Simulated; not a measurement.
# Ga3Nb, a composed functional: a self-consistent calculation at fixed positions

Program: an electronic-structure code (development build), plane waves with its own PAW datasets. The cell is a crystal's, with a point defect. It was generated, and needn't be a real material.

## Input

Lengths are in Å, energies in eV and positions fractional. Keys for the starting density, mixing and convergence are left out.

```yaml
crystal:
  lattice:
    - [-5.9e-05, 3.920348, 0.002845]
    - [3.919266, -5.9e-05, 0.000533]
    - [1.958992, 1.956882, -4.485908]
  atoms:
    - { symbol: Ga, position: [0.007733, 0.005765, 0.992822] }
    - { symbol: Ga, position: [0.757028, 0.278238, 0.48671] }
    - { symbol: Ga, position: [0.207467, 0.732956, 0.504201] }
    - { symbol: Nb, position: [0.430725, 0.521011, 0.00896] }
kpoints:
  mp_grid: { grid: [3, 3, 3], shift: [0, 0, 0] }
magnetization:
  spin_polarized: false
scf:
  occupations: { method: fermi_dirac }
hamiltonian:
  pseudopotentials: { kind: paw }
  xc: { preset: r2scan0, exx: 0.214 }
basis:
  ecutwfc: 500
```

## Result

The hybrid ran on the mesh above. Its free energy and density were then corrected to a 5×5×4 mesh, by adding the change that an r2SCAN run showed between the two meshes.

- Free energy: -15931.5117 eV per cell, -3982.8779 eV per atom (its zero depends on the PAW datasets)
- Valence electrons: 52
- k-points at the start of the run: 14
- Spin: not polarised

Electrons near each atom are the smooth valence density's integral over a sphere (radii in Å: Ga 1.40, Nb 1.40). The spheres may overlap, only waves up to 11 Å⁻¹ are summed, and the values aren't ionic charges.

| Atom | Electrons |
|---|---|
| Ga 1 | 12.11 |
| Ga 2 | 12.05 |
| Ga 3 | 12.05 |
| Nb 4 | 11.27 |

Long-wave Fourier components of the smooth valence density, as its integral over the cell times exp(-iG·r), in electrons:

| h k l | d, Å | Re | Im |
|---|---|---|---|
| 0 0 1 | 4.488 | -1.35 | -0.68 |
| 1 0 0 | 3.595 | 5.66 | -3.62 |
| 0 1 0 | 3.592 | -0.93 | 0.83 |
| 0 1 1 | 3.591 | 3.71 | 1.62 |
| 1 0 1 | 3.591 | 0.43 | -3.36 |
| 1 -1 0 | 2.772 | -3.39 | 0.68 |
| 1 1 1 | 2.772 | -2.15 | -0.59 |
| 1 0 -1 | 2.380 | 0.32 | -3.32 |
| 0 1 -1 | 2.378 | 6.15 | -0.48 |
| 0 1 2 | 2.378 | 2.69 | 1.60 |
| 1 0 2 | 2.377 | 4.03 | -1.10 |
| 1 1 0 | 2.359 | 27.3 | 1.92 |
| 1 -1 -1 | 2.359 | 27.2 | 4.19 |
| 1 -1 1 | 2.357 | 27.4 | 5.33 |

This state isn't known to be the ground state.
